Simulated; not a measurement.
# K4O4, Hartree-Fock: a self-consistent calculation at fixed positions

Program: an electronic-structure code (development build), plane waves with its own PAW datasets. The cell is strained, with displaced atoms. It was generated, and needn't be a real material.

## Input

Lengths are in Å, energies in eV and positions fractional. Keys for the starting density, mixing and convergence are left out.

```yaml
crystal:
  lattice:
    - [3.373452, 3.5318, 0.036947]
    - [3.353457, -3.512562, 0.034837]
    - [-0.069046, -0.001953, -6.502513]
  atoms:
    - { symbol: K, position: [0.404164, 0.089459, 0.750498] }
    - { symbol: K, position: [0.09865, 0.419681, 0.246933] }
    - { symbol: K, position: [0.592748, 0.912325, 0.242682] }
    - { symbol: K, position: [0.90758, 0.588548, 0.748563] }
    - { symbol: O, position: [0.096477, 0.913391, 0.058086] }
    - { symbol: O, position: [0.428734, 0.591638, 0.561316] }
    - { symbol: O, position: [0.923131, 0.077347, 0.93765] }
    - { symbol: O, position: [0.569455, 0.423235, 0.436079] }
kpoints:
  mp_grid: { grid: [2, 2, 2], shift: [0, 0, 0] }
magnetization:
  spin_polarized: false
scf:
  occupations: { method: cold, width: 0.0518 }
hamiltonian:
  pseudopotentials: { kind: paw }
  xc: hf
basis:
  ecutwfc: 420
```

## Result

The hybrid ran on the mesh above. Its free energy and density were then corrected to a 4×4×3 mesh, by adding the change that a PBE run showed between the two meshes.

- Free energy: -8322.2243 eV per cell, -1040.2780 eV per atom (its zero depends on the PAW datasets)
- Valence electrons: 60
- k-points at the start of the run: 8
- Spin: not polarised

Electrons near each atom are the smooth valence density's integral over a sphere (radii in Å: K 1.40, O 0.95). The spheres may overlap, only waves up to 11 Å⁻¹ are summed, and the values aren't ionic charges.

| Atom | Electrons |
|---|---|
| K 1 | 7.86 |
| K 2 | 7.87 |
| K 3 | 7.86 |
| K 4 | 7.87 |
| O 5 | 5.83 |
| O 6 | 5.93 |
| O 7 | 5.83 |
| O 8 | 5.93 |

Long-wave Fourier components of the smooth valence density, as the integral over the cell of the density times exp(-iG·r), in electrons:

| h k l | d, Å | Re | Im |
|---|---|---|---|
| 0 0 1 | 6.501 | 0.51 | 0.07 |
| 1 0 0 | 4.878 | -0.63 | -0.98 |
| 0 1 0 | 4.851 | -0.09 | 0.98 |
| 1 0 -1 | 3.932 | 17.2 | -0.95 |
| 0 1 -1 | 3.916 | 16.8 | -0.54 |
| 1 0 1 | 3.873 | 16.4 | 0.08 |
| 0 1 1 | 3.860 | 17.0 | 0.38 |
| 1 -1 0 | 3.522 | 0.41 | -0.24 |
| 1 1 0 | 3.363 | -3.01 | -0.25 |
| 0 0 2 | 3.251 | -8.33 | -0.48 |
| 1 -1 -1 | 3.098 | -13.5 | -0.66 |
| 1 -1 1 | 3.096 | 12.0 | 0.02 |
| 1 1 -1 | 3.013 | -1.50 | 0.09 |
| 1 1 1 | 2.961 | 1.03 | 0.08 |

This state isn't known to be the ground state.
